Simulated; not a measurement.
# CsF6Ta, PBE: a self-consistent calculation at fixed positions

Program: an electronic-structure code (development build), plane waves with its own PAW datasets. The cell is a known structure type with other elements put in, at an estimated volume. It was generated, and needn't be a real material.

## Input

Lengths are in Å, energies in eV and positions fractional. Keys for the starting density, mixing and convergence are left out.

```yaml
crystal:
  lattice:
    - [3.951071, 2.281153, 2.73317]
    - [-3.951071, 2.281153, 2.73317]
    - [0.0, -4.562306, 2.73317]
  atoms:
    - { symbol: Cs, position: [0.0, 0.0, 0.0] }
    - { symbol: F, position: [0.208, 0.5809, 0.3068] }
    - { symbol: F, position: [0.3068, 0.208, 0.5809] }
    - { symbol: F, position: [0.5809, 0.3068, 0.208] }
    - { symbol: F, position: [0.792, 0.4191, 0.6932] }
    - { symbol: F, position: [0.6932, 0.792, 0.4191] }
    - { symbol: F, position: [0.4191, 0.6932, 0.792] }
    - { symbol: Ta, position: [0.5, 0.5, 0.5] }
kpoints:
  mp_grid: { grid: [4, 4, 4], shift: [0.0, 0.0, 0.0] }
magnetization:
  spin_polarized: false
scf:
  occupations: { method: cold, width: 0.153 }
  lower_state_search: "off"
hamiltonian:
  pseudopotentials: { kind: paw }
  xc: pbe
basis:
  ecutwfc: 420
```

## Result

- Free energy: -20462.7804 eV per cell, -2557.8476 eV per atom (its zero depends on the PAW datasets)
- Energy extrapolated to zero smearing: -20462.7804 eV per cell
- Valence electrons: 64
- k-points at the start of the run: 14
- Spin: not polarised

Electrons near each atom are the smooth valence density's integral over a sphere (radii in Å: Cs 1.40, F 0.96, Ta 1.40). The spheres may overlap, only waves up to 11 Å⁻¹ are summed, and the values aren't ionic charges.

| Atom | Electrons |
|---|---|
| Cs 1 | 6.69 |
| F 2 | 6.76 |
| F 3 | 6.76 |
| F 4 | 6.76 |
| F 5 | 6.76 |
| F 6 | 6.76 |
| F 7 | 6.76 |
| Ta 8 | 12.47 |

Long-wave Fourier components of the smooth valence density, as the integral over the cell of the density times exp(-iG·r), in electrons:

| h k l | d, Å | Re | Im |
|---|---|---|---|
| 0 0 1 | 5.254 | -16.2 | 0.00 |
| 0 1 0 | 5.254 | -16.2 | 0.00 |
| 1 0 0 | 5.254 | -16.2 | 0.00 |
| 0 1 -1 | 3.951 | 12.3 | 0.00 |
| 1 0 -1 | 3.951 | 12.3 | 0.00 |
| 1 -1 0 | 3.951 | 12.3 | 0.00 |
| 0 1 1 | 3.517 | 11.5 | 0.00 |
| 1 0 1 | 3.517 | 11.5 | 0.00 |
| 1 1 0 | 3.517 | 11.5 | 0.00 |
| 1 1 -1 | 3.158 | -9.08 | 0.00 |
| 1 -1 1 | 3.158 | -9.08 | 0.00 |
| 1 -1 -1 | 3.158 | -9.08 | 0.00 |
| 1 1 1 | 2.733 | 22.4 | 0.00 |
| 0 0 2 | 2.627 | -3.43 | 0.00 |

This state isn't known to be the ground state.
